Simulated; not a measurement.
# F10Hg4Cs2, a composed functional: a self-consistent calculation at fixed positions

Program: an electronic-structure code (development build), plane waves with its own PAW datasets. The cell is a known structure type with other elements put in, at an estimated volume. It was generated, and needn't be a real material.

## Input

Lengths are in Å, energies in eV and positions fractional. Keys for the starting density, mixing and convergence are left out.

```yaml
crystal:
  lattice:
    - [0.0, 7.199449, 0.0]
    - [7.199449, 0.0, 0.0]
    - [3.599724, 3.599724, -6.570722]
  atoms:
    - { symbol: F, position: [0.7906, 0.2906, 0.7518] }
    - { symbol: F, position: [0.2906, 0.4576, 0.7518] }
    - { symbol: F, position: [0.4576, 0.9576, 0.7518] }
    - { symbol: F, position: [0.9576, 0.7906, 0.7518] }
    - { symbol: F, position: [0.7094, 0.5424, 0.2482] }
    - { symbol: F, position: [0.2094, 0.7094, 0.2482] }
    - { symbol: F, position: [0.0424, 0.2094, 0.2482] }
    - { symbol: F, position: [0.5424, 0.0424, 0.2482] }
    - { symbol: Hg, position: [0.82116, 0.32116, 0.0] }
    - { symbol: Hg, position: [0.32116, 0.17884, 0.0] }
    - { symbol: Hg, position: [0.17884, 0.67884, 0.0] }
    - { symbol: Hg, position: [0.67884, 0.82116, 0.0] }
    - { symbol: Cs, position: [0.75, 0.75, 0.5] }
    - { symbol: Cs, position: [0.25, 0.25, 0.5] }
    - { symbol: F, position: [0.5, 0.5, 0.0] }
    - { symbol: F, position: [0.0, 0.0, 0.0] }
kpoints:
  mp_grid: { grid: [3, 3, 3], shift: [0.0, 0.0, 0.0] }
magnetization:
  spin_polarized: false
scf:
  occupations: { method: fermi_dirac, width: 0.0456 }
  lower_state_search: "off"
hamiltonian:
  pseudopotentials: { kind: paw }
  xc: { exchange: r2scan, correlation: pbesol }
basis:
  ecutwfc: 500
```

## Result

- Free energy: -74871.5727 eV per cell, -4679.4733 eV per atom (its zero depends on the PAW datasets)
- Energy extrapolated to zero smearing: -74871.5727 eV per cell
- Valence electrons: 168
- k-points at the start of the run: 6
- Spin: not polarised

Electrons near each atom are the smooth valence density's integral over a sphere (radii in Å: F 0.96, Hg 1.40, Cs 1.40). The spheres may overlap, only waves up to 11 Å⁻¹ are summed, and the values aren't ionic charges.

| Atom | Electrons |
|---|---|
| F 1 | 6.64 |
| F 2 | 6.64 |
| F 3 | 6.64 |
| F 4 | 6.64 |
| F 5 | 6.64 |
| F 6 | 6.64 |
| F 7 | 6.64 |
| F 8 | 6.64 |
| Hg 9 | 18.16 |
| Hg 10 | 18.16 |
| Hg 11 | 18.16 |
| Hg 12 | 18.16 |
| Cs 13 | 6.69 |
| Cs 14 | 6.69 |
| F 15 | 6.65 |
| F 16 | 6.65 |

Long-wave Fourier components of the smooth valence density, as its integral over the cell times exp(-iG·r), in electrons:

| h k l | d, Å | Re | Im |
|---|---|---|---|
| 0 0 1 | 6.571 | 70.9 | 0.00 |
| 1 -1 0 | 5.091 | -0.52 | 0.00 |
| 1 1 1 | 5.091 | -0.52 | 0.00 |
| 1 1 0 | 4.024 | -8.25 | 0.00 |
| 1 1 2 | 4.024 | -8.25 | 0.00 |
| 1 -1 1 | 4.024 | -8.25 | 0.00 |
| 1 -1 -1 | 4.024 | -8.25 | 0.00 |
| 0 2 1 | 3.600 | -39.0 | 0.00 |
| 2 0 1 | 3.600 | -39.0 | 0.00 |
| 0 0 2 | 3.285 | 25.7 | 0.00 |
| 0 2 0 | 3.157 | -28.0 | 0.00 |
| 0 2 2 | 3.157 | -28.0 | 0.00 |
| 2 0 0 | 3.157 | -28.0 | 0.00 |
| 2 0 2 | 3.157 | -28.0 | 0.00 |

This state isn't known to be the ground state.
